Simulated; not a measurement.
# Zr3Os2O10, PBEsol: a self-consistent calculation at fixed positions

Program: an electronic-structure code (development build), plane waves with its own PAW datasets. The cell is a known structure type with other elements put in, then strained and with its atoms displaced. It was generated, and needn't be a real material.

## Input

Lengths are in Å, energies in eV and positions fractional. Keys for the starting density, mixing and convergence are left out.

```yaml
crystal:
  lattice:
    - [3.567925, 3.596612, 0.007891]
    - [3.5958, -3.624305, 0.013869]
    - [2.724211, -0.005888, -5.674518]
  atoms:
    - { symbol: Zr, position: [0.499612, 0.503626, 0.996538] }
    - { symbol: Zr, position: [0.244415, 0.744588, 0.501783] }
    - { symbol: Zr, position: [0.763566, 0.242517, 0.496492] }
    - { symbol: Os, position: [0.124301, 0.132254, 0.83375] }
    - { symbol: Os, position: [0.873456, 0.851627, 0.175616] }
    - { symbol: O, position: [0.855819, 0.855579, 0.900806] }
    - { symbol: O, position: [0.14415, 0.132104, 0.110849] }
    - { symbol: O, position: [0.372262, 0.91392, 0.78676] }
    - { symbol: O, position: [0.09734, 0.61855, 0.202363] }
    - { symbol: O, position: [0.618744, 0.100129, 0.2152] }
    - { symbol: O, position: [0.893196, 0.3654, 0.793285] }
    - { symbol: O, position: [0.390126, 0.397795, 0.726333] }
    - { symbol: O, position: [0.58773, 0.609233, 0.278484] }
    - { symbol: O, position: [0.181992, 0.17739, 0.512233] }
    - { symbol: O, position: [0.81923, 0.818668, 0.479073] }
kpoints:
  mp_grid: { grid: [4, 4, 3], shift: [0.5, 0.5, 0.5] }
magnetization:
  spin_polarized: false
scf:
  occupations: { method: fermi_dirac }
  lower_state_search: "off"
hamiltonian:
  pseudopotentials: { kind: paw }
  xc: pbesol
basis:
  ecutwfc: 420
```

## Result

- Free energy: -40492.9638 eV per cell, -2699.5309 eV per atom (its zero depends on the PAW datasets)
- Energy extrapolated to zero smearing: -40492.8734 eV per cell
- Valence electrons: 128
- k-points at the start of the run: 24
- Spin: not polarised

Electrons near each atom are the smooth valence density's integral over a sphere (radii in Å: Zr 1.40, Os 1.40, O 0.95). The spheres may overlap, only waves up to 11 Å⁻¹ are summed, and the values aren't ionic charges.

| Atom | Electrons |
|---|---|
| Zr 1 | 10.02 |
| Zr 2 | 10.04 |
| Zr 3 | 9.99 |
| Os 4 | 18.73 |
| Os 5 | 18.75 |
| O 6 | 6.07 |
| O 7 | 6.02 |
| O 8 | 5.96 |
| O 9 | 6.04 |
| O 10 | 5.83 |
| O 11 | 5.98 |
| O 12 | 6.04 |
| O 13 | 6.04 |
| O 14 | 5.82 |
| O 15 | 5.90 |

Long-wave Fourier components of the smooth valence density, as its integral over the cell times exp(-iG·r), in electrons:

| h k l | d, Å | Re | Im |
|---|---|---|---|
| 0 0 1 | 5.683 | 4.81 | -0.86 |
| 0 1 0 | 4.836 | 11.9 | 0.70 |
| 1 0 0 | 4.799 | 13.2 | -0.50 |
| 0 1 1 | 4.454 | 20.9 | 0.54 |
| 1 0 1 | 4.432 | 19.9 | -0.36 |
| 1 -1 0 | 3.610 | 23.8 | 0.07 |
| 1 1 1 | 3.540 | 17.9 | 0.79 |
| 1 1 0 | 3.234 | 8.73 | -0.08 |
| 0 1 -1 | 3.210 | -14.8 | -0.01 |
| 1 0 -1 | 3.197 | -12.7 | -0.07 |
| 1 -1 1 | 3.050 | 17.6 | -1.66 |
| 1 -1 -1 | 3.045 | 19.5 | -1.03 |
| 0 1 2 | 2.887 | 1.82 | 1.09 |
| 1 0 2 | 2.883 | -0.16 | -0.15 |

This state isn't known to be the ground state.
